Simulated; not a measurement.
# Pd2Si2Th, r2SCAN: a self-consistent calculation at fixed positions

Program: an electronic-structure code (development build), plane waves with its own PAW datasets. The cell is strained, with displaced atoms. It was generated, and needn't be a real material.

## Input

Lengths are in Å, energies in eV and positions fractional. Keys for the starting density, mixing and convergence are left out.

```yaml
crystal:
  lattice:
    - [0.047584, 4.165954, 0.068477]
    - [4.098817, 0.047584, -0.101538]
    - [2.193484, 2.02565, -4.865506]
  atoms:
    - { symbol: Pd, position: [0.748069, 0.252455, 0.493387] }
    - { symbol: Pd, position: [0.257121, 0.746342, 0.49351] }
    - { symbol: Si, position: [0.379473, 0.370216, 0.254444] }
    - { symbol: Si, position: [0.620361, 0.628435, 0.745886] }
    - { symbol: Th, position: [0.998881, 0.999111, 0.003437] }
kpoints:
  mp_grid: { grid: [5, 5, 4], shift: [0.0, 0.5, 0.5] }
magnetization:
  spin_polarized: false
scf:
  occupations: { method: fermi_dirac }
  lower_state_search: "off"
hamiltonian:
  pseudopotentials: { kind: paw }
  xc: r2scan
basis:
  ecutwfc: 500
```

## Result

- Free energy: -28498.3995 eV per cell, -5699.6799 eV per atom (its zero depends on the PAW datasets)
- Energy extrapolated to zero smearing: -28498.3616 eV per cell
- Valence electrons: 56
- k-points at the start of the run: 50
- Spin: not polarised

Electrons near each atom are the smooth valence density's integral over a sphere (radii in Å: Pd 1.40, Si 1.40, Th 1.40). The spheres may overlap, only waves up to 11 Å⁻¹ are summed, and the values aren't ionic charges.

| Atom | Electrons |
|---|---|
| Pd 1 | 17.83 |
| Pd 2 | 17.83 |
| Si 3 | 4.00 |
| Si 4 | 3.90 |
| Th 5 | 8.55 |

Long-wave Fourier components of the smooth valence density, as its integral over the cell times exp(-iG·r), in electrons:

| h k l | d, Å | Re | Im |
|---|---|---|---|
| 0 0 1 | 4.842 | -22.7 | -1.41 |
| 1 0 0 | 3.873 | 2.25 | 0.05 |
| 0 1 1 | 3.841 | 3.60 | -0.08 |
| 1 0 1 | 3.779 | 3.95 | -0.06 |
| 0 1 0 | 3.705 | 2.50 | 0.02 |
| 1 1 1 | 2.955 | -17.4 | -0.69 |
| 1 -1 0 | 2.884 | -17.3 | 0.45 |
| 0 1 2 | 2.599 | 3.24 | -0.13 |
| 1 0 -1 | 2.594 | 4.14 | 0.04 |
| 1 -1 -1 | 2.545 | 22.6 | -1.17 |
| 1 1 2 | 2.536 | 22.4 | 1.33 |
| 1 0 2 | 2.510 | 2.64 | -0.13 |
| 1 1 0 | 2.509 | 22.2 | -0.21 |
| 0 1 -1 | 2.475 | 3.41 | 0.05 |

This state isn't known to be the ground state.
